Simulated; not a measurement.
# B2Au, a composed functional: a self-consistent calculation at fixed positions

Program: an electronic-structure code (development build), plane waves with its own PAW datasets. The cell is a known structure type with other elements put in, then strained and with its atoms displaced. It was generated, and needn't be a real material.

## Input

Lengths are in Å, energies in eV and positions fractional. Keys for the starting density, mixing and convergence are left out.

```yaml
crystal:
  lattice:
    - [2.930043, 0.013878, 0.041876]
    - [-1.453002, 2.444281, 0.043655]
    - [0.045226, 0.080552, 3.13238]
  atoms:
    - { symbol: B, position: [0.352851, 0.698504, 0.489588] }
    - { symbol: B, position: [0.586748, 0.210024, 0.529584] }
    - { symbol: Au, position: [0.091007, 0.004594, 0.018918] }
kpoints:
  mp_grid: { grid: [5, 5, 4], shift: [0, 0, 0] }
magnetization:
  spin_polarized: false
scf:
  occupations: { method: gaussian, width: 0.2048 }
hamiltonian:
  pseudopotentials: { kind: paw }
  xc: { exchange: pbe, correlation: pbe, exx: { coeff: 0.44 } }
basis:
  ecutwfc: 420
```

## Result

The hybrid ran on the mesh above. Its free energy and density were then corrected to a 7×7×6 mesh, by adding the change that a PBE run showed between the two meshes.

- Free energy: -13453.3104 eV per cell, -4484.4368 eV per atom (its zero depends on the PAW datasets)
- Valence electrons: 25
- k-points at the start of the run: 51
- Spin: not polarised

Electrons near each atom are the smooth valence density's integral over a sphere (radii in Å: B 1.15, Au 1.40). The spheres may overlap, only waves up to 11 Å⁻¹ are summed, and the values aren't ionic charges.

| Atom | Electrons |
|---|---|
| B 1 | 4.25 |
| B 2 | 4.40 |
| Au 3 | 18.95 |

Long-wave Fourier components of the smooth valence density, as its integral over the cell times exp(-iG·r), in electrons:

| h k l | d, Å | Re | Im |
|---|---|---|---|
| 0 0 1 | 3.128 | 8.87 | -1.23 |
| 1 0 0 | 2.523 | 6.56 | -5.67 |
| 1 -1 0 | 2.504 | 6.89 | -4.96 |
| 0 1 0 | 2.449 | 9.58 | -0.27 |
| 1 0 1 | 2.015 | 6.44 | -4.54 |
| 0 1 1 | 1.979 | 6.85 | -1.03 |
| 1 -1 -1 | 1.957 | 6.92 | -2.88 |
| 1 -1 1 | 1.953 | 6.24 | -4.36 |
| 1 0 -1 | 1.917 | 6.84 | -2.70 |
| 0 1 -1 | 1.881 | 6.11 | 0.48 |
| 0 0 2 | 1.564 | 4.59 | -1.06 |
| 2 -1 0 | 1.464 | 1.71 | -3.13 |
| 1 1 0 | 1.431 | 2.44 | -1.92 |
| 1 -2 0 | 1.421 | 2.49 | -1.42 |

This state isn't known to be the ground state.
